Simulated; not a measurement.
# Si4Ce4, r2SCAN: a self-consistent calculation at fixed positions

Program: an electronic-structure code (development build), plane waves with its own PAW datasets. The cell is strained, with displaced atoms. It was generated, and needn't be a real material.

## Input

Lengths are in Å, energies in eV and positions fractional. Keys for the starting density, mixing and convergence are left out.

```yaml
crystal:
  lattice:
    - [7.933901, 0.143341, 0.015646]
    - [0.068305, 4.068742, -0.02897]
    - [0.01122, -0.043594, 5.827207]
  atoms:
    - { symbol: Si, position: [0.009509, 0.245145, 0.601874] }
    - { symbol: Si, position: [0.450435, 0.753243, 0.105042] }
    - { symbol: Si, position: [0.524496, 0.209288, 0.873162] }
    - { symbol: Si, position: [0.969508, 0.760159, 0.36425] }
    - { symbol: Ce, position: [0.152222, 0.235072, 0.132176] }
    - { symbol: Ce, position: [0.307189, 0.803669, 0.605623] }
    - { symbol: Ce, position: [0.665792, 0.236952, 0.372093] }
    - { symbol: Ce, position: [0.816426, 0.738545, 0.865585] }
kpoints:
  mp_grid: { grid: [3, 5, 3], shift: [0.0, 0.0, 0.0] }
magnetization:
  spin_polarized: false
scf:
  occupations: { method: gaussian, width: 0.2506 }
  lower_state_search: standard
hamiltonian:
  pseudopotentials: { kind: paw }
  xc: r2scan
basis:
  ecutwfc: 500
```

## Result

- Free energy: -28919.8782 eV per cell, -3614.9848 eV per atom (its zero depends on the PAW datasets)
- Energy extrapolated to zero smearing: -28919.5682 eV per cell
- Valence electrons: 64
- k-points at the start of the run: 23
- Spin: not polarised

Electrons near each atom are the smooth valence density's integral over a sphere (radii in Å: Si 1.40, Ce 1.40). The spheres may overlap, only waves up to 11 Å⁻¹ are summed, and the values aren't ionic charges.

| Atom | Electrons |
|---|---|
| Si 1 | 3.52 |
| Si 2 | 3.41 |
| Si 3 | 3.43 |
| Si 4 | 3.54 |
| Ce 5 | 9.38 |
| Ce 6 | 9.35 |
| Ce 7 | 9.32 |
| Ce 8 | 9.34 |

Long-wave Fourier components of the smooth valence density, as its integral over the cell times exp(-iG·r), in electrons:

| h k l | d, Å | Re | Im |
|---|---|---|---|
| 1 0 0 | 7.930 | 1.44 | 0.17 |
| 0 0 1 | 5.827 | -1.22 | -1.04 |
| 1 0 1 | 4.705 | 1.97 | 0.52 |
| 1 0 -1 | 4.686 | 3.99 | 1.50 |
| 0 1 0 | 4.066 | 3.84 | -0.30 |
| 2 0 0 | 3.965 | -7.72 | -1.72 |
| 1 1 0 | 3.671 | -0.64 | -2.26 |
| 1 -1 0 | 3.568 | -1.59 | -2.13 |
| 0 1 -1 | 3.358 | 9.55 | -0.26 |
| 0 1 1 | 3.312 | -12.3 | 0.42 |
| 2 0 1 | 3.285 | -9.42 | -1.96 |
| 2 0 -1 | 3.272 | 11.8 | 1.64 |
| 1 1 -1 | 3.122 | -11.1 | 1.13 |
| 1 1 1 | 3.090 | -10.2 | -1.85 |

This state isn't known to be the ground state.
